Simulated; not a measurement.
# Fe2YSi2, r2SCAN: a self-consistent calculation at fixed positions

Program: an electronic-structure code (development build), plane waves with its own PAW datasets. The cell is a known structure type with other elements put in, then strained and with its atoms displaced. It was generated, and needn't be a real material.

## Input

Lengths are in Å, energies in eV and positions fractional. Keys for the starting density, mixing and convergence are left out.

```yaml
crystal:
  lattice:
    - [0.011938, 3.785706, -0.036622]
    - [3.780699, 0.011938, -0.00339]
    - [1.900885, 1.948163, -5.098672]
  atoms:
    - { symbol: Fe, position: [0.773656, 0.241572, 0.483203] }
    - { symbol: Fe, position: [0.251991, 0.747323, 0.503758] }
    - { symbol: "Y", position: [0.014973, 0.99412, 0.985382] }
    - { symbol: Si, position: [0.370762, 0.385092, 0.242272] }
    - { symbol: Si, position: [0.616788, 0.624285, 0.756244] }
kpoints:
  mp_grid: { grid: [5, 5, 4], shift: [0.5, 0.0, 0.0] }
magnetization:
  spin_polarized: false
scf:
  occupations: { method: fermi_dirac, width: 0.0797 }
  lower_state_search: "off"
hamiltonian:
  pseudopotentials: { kind: paw }
  xc: r2scan
basis:
  ecutwfc: 500
```

## Result

- Free energy: -14111.5750 eV per cell, -2822.3150 eV per atom (its zero depends on the PAW datasets)
- Energy extrapolated to zero smearing: -14111.5158 eV per cell
- Valence electrons: 51
- k-points at the start of the run: 51
- Spin: not polarised

Electrons near each atom are the smooth valence density's integral over a sphere (radii in Å: Fe 1.40, Y 1.40, Si 1.40). The spheres may overlap, only waves up to 11 Å⁻¹ are summed, and the values aren't ionic charges.

| Atom | Electrons |
|---|---|
| Fe 1 | 16.24 |
| Fe 2 | 16.22 |
| Y 3 | 8.99 |
| Si 4 | 4.03 |
| Si 5 | 3.97 |

Long-wave Fourier components of the smooth valence density, as the integral over the cell of the density times exp(-iG·r), in electrons:

| h k l | d, Å | Re | Im |
|---|---|---|---|
| 0 0 1 | 5.078 | -19.9 | -0.41 |
| 1 0 1 | 3.570 | 3.82 | -0.12 |
| 0 1 1 | 3.545 | 1.81 | 0.72 |
| 0 1 0 | 3.541 | 4.33 | 0.33 |
| 1 0 0 | 3.525 | 5.63 | -0.82 |
| 1 1 1 | 2.683 | -15.4 | 0.29 |
| 1 -1 0 | 2.667 | -15.2 | 2.00 |
| 1 0 2 | 2.548 | 3.78 | 0.42 |
| 0 0 2 | 2.539 | 23.2 | 2.44 |
| 0 1 2 | 2.524 | 7.90 | 1.24 |
| 0 1 -1 | 2.520 | 5.91 | -0.26 |
| 1 0 -1 | 2.499 | 2.11 | -0.39 |
| 1 1 2 | 2.387 | 23.4 | 1.18 |
| 1 -1 1 | 2.373 | 23.3 | -1.61 |

This state isn't known to be the ground state. Spin polarisation was switched off, and a magnetic state may lie much lower.
